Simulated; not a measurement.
# C2Ti3, r2SCAN: a self-consistent calculation at fixed positions

Program: an electronic-structure code (development build), plane waves with its own PAW datasets. The system is an isolated atom, molecule or cluster in a periodic box.

## Input

Lengths are in Å, energies in eV and positions fractional. Keys for the starting density, mixing and convergence are left out.

```yaml
crystal:
  lattice:
    - [10.682289, 0.0, 0.0]
    - [0.0, 9.230811, 0.0]
    - [0.0, 0.0, 10.465967]
  atoms:
    - { symbol: C, position: [0.571306048, 0.586981329, 0.474762032] }
    - { symbol: Ti, position: [0.406151913, 0.481943509, 0.530646336], spin: 1 }
    - { symbol: Ti, position: [0.638826716, 0.609712752, 0.655773035], spin: 1 }
    - { symbol: Ti, position: [0.662743816, 0.390287248, 0.443864928], spin: 1 }
    - { symbol: C, position: [0.337256184, 0.457977358, 0.344226965] }
kpoints:
  mp_grid: { grid: [1, 1, 1], shift: [0.0, 0.0, 0.0] }
magnetization:
  spin_polarized: true
scf:
  occupations: { method: fermi_dirac }
hamiltonian:
  pseudopotentials: { kind: paw }
  xc: r2scan
basis:
  ecutwfc: 500
```

## Result

- Free energy: -8001.5807 eV per cell, -1600.3161 eV per atom (its zero depends on the PAW datasets)
- Energy extrapolated to zero smearing: -8001.5648 eV per cell
- Valence electrons: 44
- k-points at the start of the run: 1
- Spin: collinear
- Total spin moment of the cell: about 0.0 μB

Electrons near each atom are the smooth valence density's integral over a sphere (radii in Å: C 1.06, Ti 1.40). The spheres may overlap, only waves up to 11 Å⁻¹ are summed, and the values aren't ionic charges. The spin moments are the program's own, from other spheres that don't overlap.

| Atom | Electrons | Spin moment, μB |
|---|---|---|
| C 1 | 3.63 | -0.03 |
| Ti 2 | 10.82 | 0.70 |
| Ti 3 | 10.69 | -0.96 |
| Ti 4 | 10.69 | 1.33 |
| C 5 | 3.20 | -1.26 |

Long-wave Fourier components of the smooth valence density, as its integral over the cell times exp(-iG·r), in electrons:

| h k l | d, Å | Re | Im |
|---|---|---|---|
| 1 0 0 | 10.682 | -28.4 | 10.2 |
| 0 0 1 | 10.466 | -34.2 | 3.53 |
| 0 1 0 | 9.231 | -35.4 | -0.16 |
| 1 0 1 | 7.476 | 17.4 | -10.6 |
| 1 0 -1 | 7.476 | 27.7 | -4.05 |
| 1 1 0 | 6.984 | 21.5 | -6.85 |
| 1 -1 0 | 6.984 | 25.0 | -4.65 |
| 0 1 1 | 6.923 | 20.0 | -0.24 |
| 0 1 -1 | 6.923 | 35.7 | 4.51 |
| 1 1 1 | 5.810 | -10.8 | 1.27 |
| 1 1 -1 | 5.810 | -27.5 | 6.19 |
| 1 -1 1 | 5.810 | -18.8 | 11.7 |
| 1 -1 -1 | 5.810 | -17.8 | -3.06 |
| 2 0 0 | 5.341 | -1.29 | -9.14 |

This state isn't known to be the ground state.
